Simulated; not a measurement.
# I2O4Sr2Bi2, PBEsol: a self-consistent calculation at fixed positions

Program: an electronic-structure code (development build), plane waves with its own PAW datasets. The cell is strained, with displaced atoms. It was generated, and needn't be a real material.

## Input

Lengths are in Å, energies in eV and positions fractional. Keys for the starting density, mixing and convergence are left out.

```yaml
crystal:
  lattice:
    - [5.705379, -0.030127, 0.002298]
    - [2.887408, -6.792897, 0.070776]
    - [-0.002244, 0.05902, -5.66755]
  atoms:
    - { symbol: I, position: [0.724648, 0.501542, 0.745784], spin: 0.1 }
    - { symbol: I, position: [0.244273, 0.481226, 0.264542], spin: 0.1 }
    - { symbol: O, position: [0.216808, 0.018528, 0.008137], spin: 0.1 }
    - { symbol: O, position: [0.726145, 0.015397, 0.513978], spin: 0.1 }
    - { symbol: O, position: [0.757641, 0.990721, 0.984034], spin: 0.1 }
    - { symbol: O, position: [0.23768, 0.003462, 0.512075], spin: 0.1 }
    - { symbol: Sr, position: [0.403459, 0.200629, 0.753433], spin: 0.1 }
    - { symbol: Sr, position: [0.591337, 0.822414, 0.248765], spin: 0.1 }
    - { symbol: Bi, position: [0.068635, 0.848332, 0.736826], spin: 0.1 }
    - { symbol: Bi, position: [0.920614, 0.146287, 0.252443], spin: 0.1 }
kpoints:
  mp_grid: { grid: [4, 3, 3], shift: [0.5, 0.5, 0.0] }
magnetization:
  spin_polarized: true
scf:
  occupations: { method: fermi_dirac, width: 0.0495 }
hamiltonian:
  pseudopotentials: { kind: paw }
  xc: pbesol
basis:
  ecutwfc: 420
total_charge: -1.0
```

## Result

- Free energy: -48573.3448 eV per cell, -4857.3345 eV per atom (its zero depends on the PAW datasets)
- Energy extrapolated to zero smearing: -48573.3310 eV per cell
- Valence electrons: 109
- k-points at the start of the run: 18
- Spin: collinear, with every site's spin moment under 0.01 μB

Electrons near each atom are the smooth valence density's integral over a sphere (radii in Å: I 1.40, O 0.95, Sr 1.40, Bi 1.40). The spheres may overlap, only waves up to 11 Å⁻¹ are summed, and the values aren't ionic charges.

| Atom | Electrons |
|---|---|
| I 1 | 15.19 |
| I 2 | 15.18 |
| O 3 | 5.68 |
| O 4 | 5.69 |
| O 5 | 5.69 |
| O 6 | 5.67 |
| Sr 7 | 8.25 |
| Sr 8 | 8.19 |
| Bi 9 | 12.89 |
| Bi 10 | 12.92 |

Long-wave Fourier components of the smooth valence density, as its integral over the cell times exp(-iG·r), in electrons:

| h k l | d, Å | Re | Im |
|---|---|---|---|
| 0 1 0 | 6.777 | 14.1 | -2.88 |
| 0 0 1 | 5.667 | -2.67 | 1.23 |
| 1 1 0 | 5.278 | 9.00 | 1.76 |
| 1 0 0 | 5.239 | 7.85 | 0.42 |
| 0 1 -1 | 4.392 | 7.62 | -0.02 |
| 0 1 1 | 4.303 | -5.64 | -0.40 |
| 1 1 -1 | 3.879 | -8.04 | -4.60 |
| 1 0 1 | 3.861 | -8.83 | -0.96 |
| 1 1 1 | 3.846 | 7.11 | 2.43 |
| 1 0 -1 | 3.833 | 10.1 | 3.20 |
| 1 2 0 | 3.560 | 6.53 | 0.19 |
| 1 -1 0 | 3.524 | 9.35 | 0.47 |
| 0 2 0 | 3.388 | 28.3 | 1.64 |
| 1 2 -1 | 3.037 | 44.5 | 4.20 |

This state isn't known to be the ground state.
